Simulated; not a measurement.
# Y2O4Cu2, r2SCAN: a self-consistent calculation at fixed positions

Program: an electronic-structure code (development build), plane waves with its own PAW datasets. The cell is strained, with displaced atoms. It was generated, and needn't be a real material.

## Input

Lengths are in Å, energies in eV and positions fractional. Keys for the starting density, mixing and convergence are left out.

```yaml
crystal:
  lattice:
    - [1.825584, 3.146399, -0.026059]
    - [-1.771541, 3.115198, 0.055162]
    - [-0.261724, 0.054143, 11.313068]
  atoms:
    - { symbol: "Y", position: [0.010799, 0.984355, 0.015245] }
    - { symbol: "Y", position: [0.035738, 0.970195, 0.512528] }
    - { symbol: O, position: [0.43174, 0.270738, 0.090996] }
    - { symbol: O, position: [0.602385, 0.645764, 0.605314] }
    - { symbol: O, position: [0.332191, 0.360835, 0.416204] }
    - { symbol: O, position: [0.695479, 0.647366, 0.902637] }
    - { symbol: Cu, position: [0.296359, 0.396727, 0.258324] }
    - { symbol: Cu, position: [0.672937, 0.625631, 0.767918] }
kpoints:
  mp_grid: { grid: [6, 6, 2], shift: [0.5, 0.0, 0.5] }
magnetization:
  spin_polarized: true
scf:
  occupations: { method: methfessel_paxton, width: 0.0356 }
hamiltonian:
  pseudopotentials: { kind: paw }
  xc: r2scan
basis:
  ecutwfc: 500
```

## Result

- Free energy: -23264.3725 eV per cell, -2908.0466 eV per atom (its zero depends on the PAW datasets)
- Energy extrapolated to zero smearing: -23264.3725 eV per cell
- Valence electrons: 84
- k-points at the start of the run: 36
- Spin: collinear, with every site's spin moment under 0.01 μB

Electrons near each atom are the smooth valence density's integral over a sphere (radii in Å: Y 1.40, O 0.95, Cu 1.40). The spheres may overlap, only waves up to 11 Å⁻¹ are summed, and the values aren't ionic charges.

| Atom | Electrons |
|---|---|
| Y 1 | 8.98 |
| Y 2 | 8.99 |
| O 3 | 5.77 |
| O 4 | 5.78 |
| O 5 | 5.76 |
| O 6 | 5.97 |
| Cu 7 | 18.86 |
| Cu 8 | 20.09 |

Long-wave Fourier components of the smooth valence density, as the integral over the cell of the density times exp(-iG·r), in electrons:

| h k l | d, Å | Re | Im |
|---|---|---|---|
| 0 0 1 | 11.304 | 1.13 | 0.66 |
| 0 0 2 | 5.652 | -9.24 | 2.44 |
| 0 0 3 | 3.768 | -2.85 | -0.18 |
| 1 0 0 | 3.141 | -12.3 | -1.49 |
| 1 1 0 | 3.130 | -4.18 | 0.01 |
| 0 1 0 | 3.093 | -20.6 | 2.31 |
| 1 0 -1 | 3.054 | 33.7 | 8.64 |
| 1 1 1 | 3.025 | 34.9 | -0.66 |
| 0 1 1 | 3.018 | -26.1 | 0.31 |
| 1 1 -1 | 3.009 | -39.0 | -2.21 |
| 1 0 1 | 2.999 | -34.0 | 3.77 |
| 0 1 -1 | 2.950 | 28.7 | 0.66 |
| 0 0 4 | 2.826 | 23.8 | -11.4 |
| 1 0 -2 | 2.787 | 16.9 | -0.90 |

This state isn't known to be the ground state.
